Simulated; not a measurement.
# Sb2Zn2, r2SCAN with spin-orbit coupling: a self-consistent calculation at fixed positions

Program: an electronic-structure code (development build), plane waves with its own PAW datasets. The cell is a known structure type with other elements put in, then strained and with its atoms displaced. It was generated, and needn't be a real material.

## Input

Lengths are in Å, energies in eV and positions fractional. Keys for the starting density, mixing and convergence are left out.

```yaml
crystal:
  lattice:
    - [2.243108, 3.803445, 0.023809]
    - [-2.289468, 3.830211, 0.041927]
    - [-0.029208, 0.061183, 7.22418]
  atoms:
    - { symbol: Sb, position: [0.270538, 0.359846, 0.366964] }
    - { symbol: Sb, position: [0.638248, 0.67203, 0.872799] }
    - { symbol: Zn, position: [0.390042, 0.27116, 0.990237] }
    - { symbol: Zn, position: [0.6895, 0.639057, 0.520211] }
kpoints:
  mp_grid: { grid: [5, 5, 3], shift: [0.0, 0.5, 0.5] }
magnetization:
  noncollinear: true
  spin_orbit: true
scf:
  occupations: { method: fermi_dirac }
hamiltonian:
  pseudopotentials: { kind: paw_fr }
  xc: r2scan
basis:
  ecutwfc: 500
```

## Result

- Free energy: -19622.5889 eV per cell, -4905.6472 eV per atom (its zero depends on the PAW datasets)
- Energy extrapolated to zero smearing: -19622.5367 eV per cell
- Valence electrons: 54
- k-points at the start of the run: 38
- Spin: spinor wavefunctions, with every site's spin moment under 0.01 μB

Electrons near each atom are the smooth valence density's integral over a sphere (radii in Å: Sb 1.40, Zn 1.40). The spheres may overlap, only waves up to 11 Å⁻¹ are summed, and the values aren't ionic charges.

| Atom | Electrons |
|---|---|
| Sb 1 | 13.03 |
| Sb 2 | 13.15 |
| Zn 3 | 11.20 |
| Zn 4 | 11.21 |

Long-wave Fourier components of the smooth valence density, as its integral over the cell times exp(-iG·r), in electrons:

| h k l | d, Å | Re | Im |
|---|---|---|---|
| 0 0 1 | 7.223 | 0.44 | 1.76 |
| 0 1 0 | 3.917 | -19.2 | -0.94 |
| 1 0 0 | 3.877 | -19.1 | 0.38 |
| 1 1 0 | 3.816 | -20.5 | -2.41 |
| 0 0 2 | 3.612 | 16.7 | 19.0 |
| 0 1 1 | 3.466 | -6.67 | -4.11 |
| 0 1 -1 | 3.421 | 17.7 | -5.15 |
| 1 0 1 | 3.419 | -20.5 | -6.74 |
| 1 0 -1 | 3.413 | 6.02 | 2.17 |
| 1 1 1 | 3.398 | 13.7 | 5.84 |
| 1 1 -1 | 3.351 | -10.8 | 2.83 |
| 0 1 2 | 2.676 | -3.71 | -9.11 |
| 1 1 2 | 2.646 | -8.01 | -8.30 |
| 1 0 2 | 2.645 | -4.38 | -3.48 |

This state isn't known to be the ground state.
